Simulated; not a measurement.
# CsS, PBE: a self-consistent calculation at fixed positions

Program: an electronic-structure code (development build), plane waves with its own PAW datasets. The cell is a known structure type with other elements put in, then strained and with its atoms displaced. It was generated, and needn't be a real material.

## Input

Lengths are in Å, energies in eV and positions fractional. Keys for the starting density, mixing and convergence are left out.

```yaml
crystal:
  lattice:
    - [4.527868, 0.172479, 0.098087]
    - [1.759642, 4.192267, 0.031284]
    - [1.728962, 1.135514, 4.207192]
  atoms:
    - { symbol: Cs, position: [0.998234, 0.031425, 0.982438] }
    - { symbol: S, position: [0.533494, 0.480591, 0.481016] }
kpoints:
  mp_grid: { grid: [5, 5, 4], shift: [0.5, 0.0, 0.5] }
magnetization:
  spin_polarized: false
scf:
  occupations: { method: fermi_dirac }
  lower_state_search: "off"
hamiltonian:
  pseudopotentials: { kind: paw }
  xc: pbe
basis:
  ecutwfc: 420
```

## Result

- Free energy: -6573.4634 eV per cell, -3286.7317 eV per atom (its zero depends on the PAW datasets)
- Energy extrapolated to zero smearing: -6573.3763 eV per cell
- Valence electrons: 15
- k-points at the start of the run: 50
- Spin: not polarised

Electrons near each atom are the smooth valence density's integral over a sphere (radii in Å: Cs 1.40, S 1.32). The spheres may overlap, only waves up to 11 Å⁻¹ are summed, and the values aren't ionic charges.

| Atom | Electrons |
|---|---|
| Cs 1 | 6.70 |
| S 2 | 5.06 |

Long-wave Fourier components of the smooth valence density, as its integral over the cell times exp(-iG·r), in electrons:

| h k l | d, Å | Re | Im |
|---|---|---|---|
| 0 0 1 | 4.170 | 0.87 | 0.06 |
| 0 1 0 | 3.996 | 0.75 | -1.38 |
| 1 0 0 | 3.938 | 0.88 | 0.84 |
| 1 1 1 | 3.548 | 0.64 | -0.41 |
| 1 1 0 | 3.406 | 6.89 | -0.98 |
| 1 0 1 | 3.386 | 6.88 | 0.15 |
| 0 1 1 | 3.322 | 6.64 | 0.44 |
| 0 1 -1 | 2.585 | 3.81 | -0.61 |
| 1 0 -1 | 2.526 | 3.57 | -0.77 |
| 1 -1 0 | 2.440 | 3.19 | -0.19 |
| 1 1 2 | 2.308 | 2.72 | 0.25 |
| 1 2 1 | 2.253 | 2.43 | -0.13 |
| 2 1 1 | 2.252 | 2.46 | -0.31 |
| 1 1 -1 | 2.193 | 0.00 | -0.10 |

This state isn't known to be the ground state.
